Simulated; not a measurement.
# Li9V4, r2SCAN: a self-consistent calculation at fixed positions

Program: an electronic-structure code (development build), plane waves with its own PAW datasets. The cell is a known structure type with other elements put in, at an estimated volume. It was generated, and needn't be a real material.

## Input

Lengths are in Å, energies in eV and positions fractional. Keys for the starting density, mixing and convergence are left out.

```yaml
crystal:
  lattice:
    - [0.0, 4.464946, 0.0]
    - [-7.870027, -2.232473, 5.133665]
    - [1.63545, 0.0, 5.133665]
  atoms:
    - { symbol: Li, position: [0.7674, 0.5348, 0.8432] }
    - { symbol: Li, position: [0.2326, 0.4652, 0.1568] }
    - { symbol: V, position: [0.8495, 0.699, 0.214] }
    - { symbol: V, position: [0.1505, 0.301, 0.786] }
    - { symbol: Li, position: [0.9137, 0.8274, 0.6416] }
    - { symbol: Li, position: [0.0863, 0.1726, 0.3584] }
    - { symbol: Li, position: [0.5436, 0.0872, 0.6738] }
    - { symbol: Li, position: [0.4564, 0.9128, 0.3262] }
    - { symbol: V, position: [0.6147, 0.2294, 0.0642] }
    - { symbol: V, position: [0.3853, 0.7706, 0.9358] }
    - { symbol: Li, position: [0.692, 0.384, 0.472] }
    - { symbol: Li, position: [0.308, 0.616, 0.528] }
    - { symbol: Li, position: [0.0, 0.0, 0.0] }
kpoints:
  mp_grid: { grid: [4, 2, 4], shift: [0.0, 0.0, 0.0] }
magnetization:
  spin_polarized: false
scf:
  occupations: { method: fermi_dirac, width: 0.0348 }
  lower_state_search: "off"
hamiltonian:
  pseudopotentials: { kind: paw }
  xc: r2scan
basis:
  ecutwfc: 500
```

## Result

- Free energy: -13505.1659 eV per cell, -1038.8589 eV per atom (its zero depends on the PAW datasets)
- Energy extrapolated to zero smearing: -13505.1287 eV per cell
- Valence electrons: 79
- k-points at the start of the run: 20
- Spin: not polarised

Electrons near each atom are the smooth valence density's integral over a sphere (radii in Å: Li 1.40, V 1.40). The spheres may overlap, only waves up to 11 Å⁻¹ are summed, and the values aren't ionic charges.

| Atom | Electrons |
|---|---|
| Li 1 | 2.73 |
| Li 2 | 2.73 |
| V 3 | 11.82 |
| V 4 | 11.82 |
| Li 5 | 2.74 |
| Li 6 | 2.74 |
| Li 7 | 2.70 |
| Li 8 | 2.70 |
| V 9 | 11.83 |
| V 10 | 11.83 |
| Li 11 | 2.76 |
| Li 12 | 2.76 |
| Li 13 | 2.74 |

Long-wave Fourier components of the smooth valence density, as its integral over the cell times exp(-iG·r), in electrons:

| h k l | d, Å | Re | Im |
|---|---|---|---|
| 0 1 0 | 9.057 | -4.04 | 0.00 |
| 0 0 1 | 5.193 | 20.4 | 0.00 |
| 0 1 1 | 5.134 | 10.4 | 0.00 |
| 0 2 0 | 4.529 | -30.5 | 0.00 |
| 1 0 0 | 4.335 | -2.72 | 0.00 |
| 1 -1 0 | 4.335 | -2.72 | 0.00 |
| 0 1 -1 | 4.062 | -7.52 | 0.00 |
| 0 2 1 | 3.978 | -27.1 | 0.00 |
| 1 1 0 | 3.590 | -5.91 | 0.00 |
| 1 -2 0 | 3.590 | -5.92 | 0.00 |
| 1 0 1 | 3.438 | 6.80 | 0.00 |
| 1 -1 -1 | 3.438 | 6.80 | 0.00 |
| 1 0 -1 | 3.228 | -19.3 | 0.00 |
| 1 -1 1 | 3.228 | -19.3 | 0.00 |

This state isn't known to be the ground state.
